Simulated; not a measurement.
# Sb2Ti, PBE: a self-consistent calculation at fixed positions

Program: an electronic-structure code (development build), plane waves with its own PAW datasets. The cell is a known structure type with other elements put in, at an estimated volume. It was generated, and needn't be a real material.

## Input

Lengths are in Å, energies in eV and positions fractional. Keys for the starting density, mixing and convergence are left out.

```yaml
crystal:
  lattice:
    - [-2.214784, 2.214784, 2.959751]
    - [2.214784, -2.214784, 2.959751]
    - [2.214784, 2.214784, -2.959751]
  atoms:
    - { symbol: Sb, position: [0.75, 0.25, 0.5] }
    - { symbol: Sb, position: [0.25, 0.75, 0.5] }
    - { symbol: Ti, position: [0.0, 0.0, 0.0] }
kpoints:
  mp_grid: { grid: [5, 5, 6], shift: [0.5, 0.5, 0.0] }
magnetization:
  spin_polarized: false
scf:
  occupations: { method: fermi_dirac }
  lower_state_search: "off"
hamiltonian:
  pseudopotentials: { kind: paw }
  xc: pbe
basis:
  ecutwfc: 420
```

## Result

- Free energy: -15467.0614 eV per cell, -5155.6871 eV per atom (its zero depends on the PAW datasets)
- Energy extrapolated to zero smearing: -15467.0198 eV per cell
- Valence electrons: 42
- k-points at the start of the run: 48
- Spin: not polarised

Electrons near each atom are the smooth valence density's integral over a sphere (radii in Å: Sb 1.40, Ti 1.40). The spheres may overlap, only waves up to 11 Å⁻¹ are summed, and the values aren't ionic charges.

| Atom | Electrons |
|---|---|
| Sb 1 | 13.47 |
| Sb 2 | 13.47 |
| Ti 3 | 11.49 |

Long-wave Fourier components of the smooth valence density, as its integral over the cell times exp(-iG·r), in electrons:

| h k l | d, Å | Re | Im |
|---|---|---|---|
| 0 1 0 | 3.546 | 8.34 | 0.00 |
| 0 1 -1 | 3.546 | 8.34 | 0.00 |
| 1 0 0 | 3.546 | 8.34 | 0.00 |
| 1 0 -1 | 3.546 | 8.34 | 0.00 |
| 0 0 1 | 3.132 | -10.8 | 0.00 |
| 1 -1 0 | 3.132 | -10.8 | 0.00 |
| 1 1 -1 | 2.960 | -10.3 | 0.00 |
| 1 -1 1 | 2.215 | 18.7 | 0.00 |
| 1 -1 -1 | 2.215 | 18.7 | 0.00 |
| 0 2 -1 | 2.151 | 18.1 | 0.00 |
| 1 1 0 | 2.151 | 18.1 | 0.00 |
| 1 1 -2 | 2.151 | 18.1 | 0.00 |
| 2 0 -1 | 2.151 | 18.1 | 0.00 |
| 0 1 1 | 1.879 | 4.37 | 0.00 |

This state isn't known to be the ground state.
